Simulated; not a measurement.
# OsGaF6, PBE with spin-orbit coupling: a self-consistent calculation at fixed positions

Program: an electronic-structure code (development build), plane waves with its own PAW datasets. The cell is a known structure type with other elements put in, at an estimated volume. It was generated, and needn't be a real material.

## Input

Lengths are in Å, energies in eV and positions fractional. Keys for the starting density, mixing and convergence are left out.

```yaml
crystal:
  lattice:
    - [3.53150355, 2.03891665, 2.46067712]
    - [-3.53150355, 2.03891665, 2.46067712]
    - [0.0, -4.07783228, 2.46067712]
  atoms:
    - { symbol: Os, position: [0.5, 0.5, 0.5], spin: 2, spin_axis: [0.74149, 0.4281, 0.51665] }
    - { symbol: Ga, position: [0.0, 0.0, 0.0] }
    - { symbol: F, position: [0.1993, 0.2839, 0.9179] }
    - { symbol: F, position: [0.9179, 0.1993, 0.2839] }
    - { symbol: F, position: [0.2839, 0.9179, 0.1993] }
    - { symbol: F, position: [0.8007, 0.7161, 0.0821] }
    - { symbol: F, position: [0.0821, 0.8007, 0.7161] }
    - { symbol: F, position: [0.7161, 0.0821, 0.8007] }
kpoints:
  mp_grid: { grid: [4, 4, 4], shift: [0.5, 0.5, 0.5] }
magnetization:
  noncollinear: true
  spin_orbit: true
scf:
  occupations: { method: fermi_dirac }
hamiltonian:
  pseudopotentials: { kind: paw_fr }
  xc: pbe
basis:
  ecutwfc: 420
```

## Result

- Free energy: -20035.2526 eV per cell, -2504.4066 eV per atom (its zero depends on the PAW datasets)
- Energy extrapolated to zero smearing: -20035.2338 eV per cell
- Valence electrons: 71
- k-points at the start of the run: 32
- Spin: spinor wavefunctions
- Total spin moment of the cell: about (4.2, 2.1, 0.2) μB

Electrons near each atom are the smooth valence density's integral over a sphere (radii in Å: Os 1.40, Ga 1.40, F 0.96). The spheres may overlap, only waves up to 11 Å⁻¹ are summed, and the values aren't ionic charges. The spin moments are the program's own, under a smooth weight round each atom that overlaps its neighbours', so an atom can show some of a neighbour's spin and they needn't add up to the total.

| Atom | Electrons | Spin moment (x, y, z), μB |
|---|---|---|
| Os 1 | 13.45 | 2.73, 1.38, 0.13 |
| Ga 2 | 17.35 | 0.07, 0.04, 0.00 |
| F 3 | 6.77 | 0.10, 0.05, 0.01 |
| F 4 | 6.78 | 0.10, 0.05, 0.00 |
| F 5 | 6.77 | 0.10, 0.04, 0.00 |
| F 6 | 6.77 | 0.10, 0.05, 0.01 |
| F 7 | 6.78 | 0.10, 0.05, 0.00 |
| F 8 | 6.77 | 0.10, 0.04, 0.00 |

Long-wave Fourier components of the smooth valence density, as its integral over the cell times exp(-iG·r), in electrons:

| h k l | d, Å | Re | Im |
|---|---|---|---|
| 0 0 1 | 4.710 | 11.2 | 0.00 |
| 1 0 0 | 4.710 | 11.2 | 0.00 |
| 0 1 0 | 4.710 | 11.2 | 0.00 |
| 1 0 -1 | 3.531 | 19.6 | 0.00 |
| 0 1 -1 | 3.531 | 19.6 | 0.00 |
| 1 -1 0 | 3.531 | 19.6 | 0.00 |
| 1 1 0 | 3.160 | 18.9 | 0.00 |
| 0 1 1 | 3.160 | 18.9 | 0.00 |
| 1 0 1 | 3.160 | 18.9 | 0.00 |
| 1 1 -1 | 2.825 | 6.49 | 0.00 |
| 1 -1 1 | 2.825 | 6.49 | 0.00 |
| 1 -1 -1 | 2.825 | 6.48 | 0.00 |
| 1 1 1 | 2.461 | -22.7 | 0.00 |
| 0 0 2 | 2.355 | 3.46 | 0.00 |

This state isn't known to be the ground state.
